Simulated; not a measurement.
# Ge4Fe4, PBE: a self-consistent calculation at fixed positions

Program: an electronic-structure code (development build), plane waves with its own PAW datasets. The cell matches entry 1524803 of the Crystallography Open Database, at 1.023 times its volume per atom.

## Input

Lengths are in Å, energies in eV and positions fractional. Keys for the starting density, mixing and convergence are left out.

```yaml
crystal:
  lattice:
    - [4.7249509, 0.0, 0.0]
    - [0.0, 4.7249509, 0.0]
    - [0.0, 0.0, 4.7249509]
  atoms:
    - { symbol: Ge, position: [0.842, 0.842, 0.842] }
    - { symbol: Ge, position: [0.658, 0.158, 0.342] }
    - { symbol: Ge, position: [0.342, 0.658, 0.158] }
    - { symbol: Ge, position: [0.158, 0.342, 0.658] }
    - { symbol: Fe, position: [0.135, 0.135, 0.135], spin: 4.0 }
    - { symbol: Fe, position: [0.365, 0.865, 0.635], spin: 4.0 }
    - { symbol: Fe, position: [0.635, 0.365, 0.865], spin: -4.0 }
    - { symbol: Fe, position: [0.865, 0.635, 0.365], spin: 4.0 }
kpoints:
  mp_grid: { grid: [4, 4, 4], shift: [0.5, 0.5, 0.5] }
magnetization:
  spin_polarized: true
scf:
  occupations: { method: fermi_dirac }
hamiltonian:
  pseudopotentials: { kind: paw }
  xc: pbe
basis:
  ecutwfc: 420
```

## Result

- Free energy: -35102.6181 eV per cell, -4387.8273 eV per atom (its zero depends on the PAW datasets)
- Energy extrapolated to zero smearing: -35102.4942 eV per cell
- Valence electrons: 120
- k-points at the start of the run: 12
- Spin: collinear
- Total spin moment of the cell: about 4.8 μB

Electrons near each atom are the smooth valence density's integral over a sphere (radii in Å: Ge 1.40, Fe 1.40). The spheres may overlap, only waves up to 11 Å⁻¹ are summed, and the values aren't ionic charges. The spin moments are the program's own, from other spheres that don't overlap.

| Atom | Electrons | Spin moment, μB |
|---|---|---|
| Ge 1 | 13.24 | -0.06 |
| Ge 2 | 13.24 | -0.06 |
| Ge 3 | 13.24 | -0.06 |
| Ge 4 | 13.24 | -0.06 |
| Fe 5 | 15.97 | 1.31 |
| Fe 6 | 15.97 | 1.31 |
| Fe 7 | 15.97 | 1.31 |
| Fe 8 | 15.97 | 1.31 |

Long-wave Fourier components of the smooth valence density, as its integral over the cell times exp(-iG·r), in electrons:

| h k l | d, Å | Re | Im |
|---|---|---|---|
| 0 1 1 | 3.341 | 0.00 | -5.43 |
| 0 1 -1 | 3.341 | 0.00 | -5.43 |
| 1 0 1 | 3.341 | 0.00 | -5.43 |
| 1 0 -1 | 3.341 | 0.00 | 5.43 |
| 1 1 0 | 3.341 | 0.00 | -5.43 |
| 1 -1 0 | 3.341 | 0.00 | -5.43 |
| 1 1 1 | 2.728 | 18.5 | -3.22 |
| 1 1 -1 | 2.728 | 18.5 | 3.22 |
| 1 -1 1 | 2.728 | 18.5 | 3.22 |
| 1 -1 -1 | 2.728 | 18.5 | -3.22 |
| 0 0 2 | 2.362 | -18.1 | 0.00 |
| 0 2 0 | 2.362 | -18.1 | 0.00 |
| 2 0 0 | 2.362 | -18.1 | 0.00 |
| 0 1 2 | 2.113 | 0.00 | -7.91 |

This state isn't known to be the ground state.
